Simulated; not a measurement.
# EuSbBa2O6, PBE: a self-consistent calculation at fixed positions

Program: an electronic-structure code (development build), plane waves with its own PAW datasets. The cell is a known structure type with other elements put in, at an estimated volume. It was generated, and needn't be a real material.

## Input

Lengths are in Å, energies in eV and positions fractional. Keys for the starting density, mixing and convergence are left out.

```yaml
crystal:
  lattice:
    - [0.0, 4.27758305, 4.27758305]
    - [4.27758305, 0.0, 4.27758305]
    - [4.27758305, 4.27758305, 0.0]
  atoms:
    - { symbol: Eu, position: [0.0, 0.0, 0.0], spin: 6.0 }
    - { symbol: Sb, position: [0.5, 0.5, 0.5] }
    - { symbol: Ba, position: [0.25, 0.25, 0.25] }
    - { symbol: Ba, position: [0.75, 0.75, 0.75] }
    - { symbol: O, position: [0.731439107, 0.268560893, 0.268560893] }
    - { symbol: O, position: [0.268560893, 0.731439107, 0.731439107] }
    - { symbol: O, position: [0.268560893, 0.731439107, 0.268560893] }
    - { symbol: O, position: [0.731439107, 0.268560893, 0.731439107] }
    - { symbol: O, position: [0.268560893, 0.268560893, 0.731439107] }
    - { symbol: O, position: [0.731439107, 0.731439107, 0.268560893] }
kpoints:
  mp_grid: { grid: [4, 4, 4], shift: [0.0, 0.0, 0.0] }
magnetization:
  spin_polarized: true
scf:
  occupations: { method: fermi_dirac, width: 0.0224 }
hamiltonian:
  pseudopotentials: { kind: paw }
  xc: pbe
basis:
  ecutwfc: 420
```

## Result

- Free energy: -30564.3589 eV per cell, -3056.4359 eV per atom (its zero depends on the PAW datasets)
- Energy extrapolated to zero smearing: -30564.3531 eV per cell
- Valence electrons: 88
- k-points at the start of the run: 36 (the crystal's symmetry wasn't imposed)
- Spin: collinear
- Total spin moment of the cell: about 6.0 μB

Electrons near each atom are the smooth valence density's integral over a sphere (radii in Å: Eu 1.40, Sb 1.40, Ba 1.40, O 0.95). The spheres may overlap, only waves up to 11 Å⁻¹ are summed, and the values aren't ionic charges. The spin moments are the program's own, from other spheres that don't overlap.

| Atom | Electrons | Spin moment, μB |
|---|---|---|
| Eu 1 | 14.90 | 5.96 |
| Sb 2 | 14.05 | 0.00 |
| Ba 3 | 7.35 | 0.00 |
| Ba 4 | 7.35 | 0.00 |
| O 5 | 5.71 | -0.03 |
| O 6 | 5.71 | -0.03 |
| O 7 | 5.71 | -0.03 |
| O 8 | 5.71 | -0.03 |
| O 9 | 5.71 | -0.03 |
| O 10 | 5.71 | -0.03 |

Long-wave Fourier components of the smooth valence density, as its integral over the cell times exp(-iG·r), in electrons:

| h k l | d, Å | Re | Im |
|---|---|---|---|
| 0 0 1 | 4.939 | -2.33 | 0.00 |
| 0 1 0 | 4.939 | -2.33 | 0.00 |
| 1 0 0 | 4.939 | -2.33 | 0.00 |
| 1 1 1 | 4.939 | -2.33 | 0.00 |
| 0 1 1 | 4.278 | 23.0 | 0.00 |
| 1 0 1 | 4.278 | 23.0 | 0.00 |
| 1 1 0 | 4.278 | 23.0 | 0.00 |
| 0 1 -1 | 3.025 | 16.7 | 0.00 |
| 1 0 -1 | 3.025 | 16.7 | 0.00 |
| 1 1 2 | 3.025 | 16.7 | 0.00 |
| 1 2 1 | 3.025 | 16.7 | 0.00 |
| 1 -1 0 | 3.025 | 16.7 | 0.00 |
| 2 1 1 | 3.025 | 16.7 | 0.00 |
| 0 1 2 | 2.579 | 1.50 | 0.00 |

This state isn't known to be the ground state.
